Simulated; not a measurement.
# N4P2Li2, PBE: a self-consistent calculation at fixed positions

Program: an electronic-structure code (development build), plane waves with its own PAW datasets. The cell is disordered. It was generated, and needn't be a real material. It carries a charge of -1 e.

## Input

Lengths are in Å, energies in eV and positions fractional. Keys for the starting density, mixing and convergence are left out.

```yaml
crystal:
  lattice:
    - [4.67547, -0.086421, -0.405985]
    - [-0.184081, 4.030769, -0.678104]
    - [0.034759, -0.277385, 4.151037]
  atoms:
    - { symbol: "N", position: [0.35699, 0.875976, 0.055193] }
    - { symbol: "N", position: [0.471915, 0.291741, 0.908917] }
    - { symbol: "N", position: [0.155556, 0.498914, 0.819141] }
    - { symbol: "N", position: [0.773473, 0.423706, 0.713381] }
    - { symbol: P, position: [0.116108, 0.192864, 0.353237] }
    - { symbol: P, position: [0.805407, 0.560436, 0.218951] }
    - { symbol: Li, position: [0.415385, 0.767907, 0.536624] }
    - { symbol: Li, position: [0.934285, 0.947545, 0.780515] }
kpoints:
  mp_grid: { grid: [4, 5, 5], shift: [0.5, 0.5, 0.0] }
magnetization:
  spin_polarized: false
scf:
  occupations: { method: cold, width: 0.2128 }
  lower_state_search: "off"
hamiltonian:
  pseudopotentials: { kind: paw }
  xc: pbe
total_charge: -1
basis:
  ecutwfc: 420
```

## Result

- Free energy: -3437.5222 eV per cell, -429.6903 eV per atom (its zero depends on the PAW datasets)
- Energy extrapolated to zero smearing: -3437.5231 eV per cell
- Valence electrons: 37
- k-points at the start of the run: 50
- Spin: not polarised

Electrons near each atom are the smooth valence density's integral over a sphere (radii in Å: N 1.02, P 1.39, Li 1.40). The spheres may overlap, only waves up to 11 Å⁻¹ are summed, and the values aren't ionic charges.

| Atom | Electrons |
|---|---|
| N 1 | 4.69 |
| N 2 | 4.67 |
| N 3 | 4.79 |
| N 4 | 4.80 |
| P 5 | 4.99 |
| P 6 | 4.87 |
| Li 7 | 3.42 |
| Li 8 | 3.48 |

Long-wave Fourier components of the smooth valence density, as the integral over the cell of the density times exp(-iG·r), in electrons:

| h k l | d, Å | Re | Im |
|---|---|---|---|
| 1 0 0 | 4.669 | -0.17 | -2.75 |
| 0 0 1 | 4.031 | 4.89 | 5.87 |
| 0 1 0 | 3.971 | -4.79 | -1.54 |
| 0 1 -1 | 3.237 | -2.24 | 3.81 |
| 1 0 -1 | 3.198 | -1.89 | -3.49 |
| 1 -1 0 | 3.133 | -3.35 | -2.70 |
| 1 1 0 | 2.928 | 0.30 | -3.68 |
| 1 0 1 | 2.923 | -3.86 | -1.90 |
| 1 1 -1 | 2.681 | 3.94 | 1.59 |
| 1 -1 1 | 2.639 | -1.08 | -3.83 |
| 0 1 1 | 2.544 | 2.51 | -4.68 |
| 1 -1 -1 | 2.336 | -1.46 | -1.80 |
| 2 0 0 | 2.334 | -0.16 | 4.04 |
| 1 1 1 | 2.145 | -3.75 | 4.09 |

This state isn't known to be the ground state.
